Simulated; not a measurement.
# Ga2Na4, a composed functional: a self-consistent calculation at fixed positions

Program: an electronic-structure code (development build), plane waves with its own PAW datasets. The cell is a known structure type with other elements put in, at an estimated volume. It was generated, and needn't be a real material.

## Input

Lengths are in Å, energies in eV and positions fractional. Keys for the starting density, mixing and convergence are left out.

```yaml
crystal:
  lattice:
    - [0.0, 0.0, 5.412181]
    - [3.419672, -3.419672, 2.70609]
    - [3.419672, 3.419672, -2.70609]
  atoms:
    - { symbol: Ga, position: [0.25, 0.0, 0.0] }
    - { symbol: Ga, position: [0.75, 0.0, 0.0] }
    - { symbol: Na, position: [0.66, 0.5, 0.82] }
    - { symbol: Na, position: [0.16, 0.18, 0.5] }
    - { symbol: Na, position: [0.34, 0.5, 0.18] }
    - { symbol: Na, position: [0.84, 0.82, 0.5] }
kpoints:
  mp_grid: { grid: [4, 4, 4], shift: [0.0, 0.5, 0.5] }
magnetization:
  spin_polarized: false
scf:
  occupations: { method: fermi_dirac }
  lower_state_search: "off"
hamiltonian:
  pseudopotentials: { kind: paw }
  xc: { exchange: { slater: 0.76, b88: 0.24 }, correlation: lyp }
basis:
  ecutwfc: 420
```

## Result

- Free energy: -13258.7937 eV per cell, -2209.7989 eV per atom (its zero depends on the PAW datasets)
- Energy extrapolated to zero smearing: -13258.7285 eV per cell
- Valence electrons: 62
- k-points at the start of the run: 11
- Spin: not polarised

Electrons near each atom are the smooth valence density's integral over a sphere (radii in Å: Ga 1.40, Na 1.40). The spheres may overlap, only waves up to 11 Å⁻¹ are summed, and the values aren't ionic charges.

| Atom | Electrons |
|---|---|
| Ga 1 | 12.00 |
| Ga 2 | 12.00 |
| Na 3 | 8.40 |
| Na 4 | 8.40 |
| Na 5 | 8.40 |
| Na 6 | 8.40 |

Long-wave Fourier components of the smooth valence density, as its integral over the cell times exp(-iG·r), in electrons:

| h k l | d, Å | Re | Im |
|---|---|---|---|
| 0 1 0 | 4.836 | 13.4 | 0.00 |
| 0 0 1 | 4.836 | 13.4 | 0.00 |
| 0 1 1 | 3.420 | 7.42 | 0.00 |
| 0 1 -1 | 3.420 | 7.42 | 0.00 |
| 2 1 -1 | 2.706 | 8.32 | 0.00 |
| 1 0 -2 | 2.663 | 19.2 | 0.00 |
| 1 2 -1 | 2.663 | 19.2 | 0.00 |
| 1 -1 -1 | 2.663 | -19.2 | 0.00 |
| 1 0 1 | 2.663 | -19.2 | 0.00 |
| 1 1 1 | 2.663 | 19.2 | 0.00 |
| 1 1 -2 | 2.663 | -19.2 | 0.00 |
| 1 2 0 | 2.663 | -19.2 | 0.00 |
| 1 -1 0 | 2.663 | 19.2 | 0.00 |
| 0 2 0 | 2.418 | 20.0 | 0.00 |

This state isn't known to be the ground state.
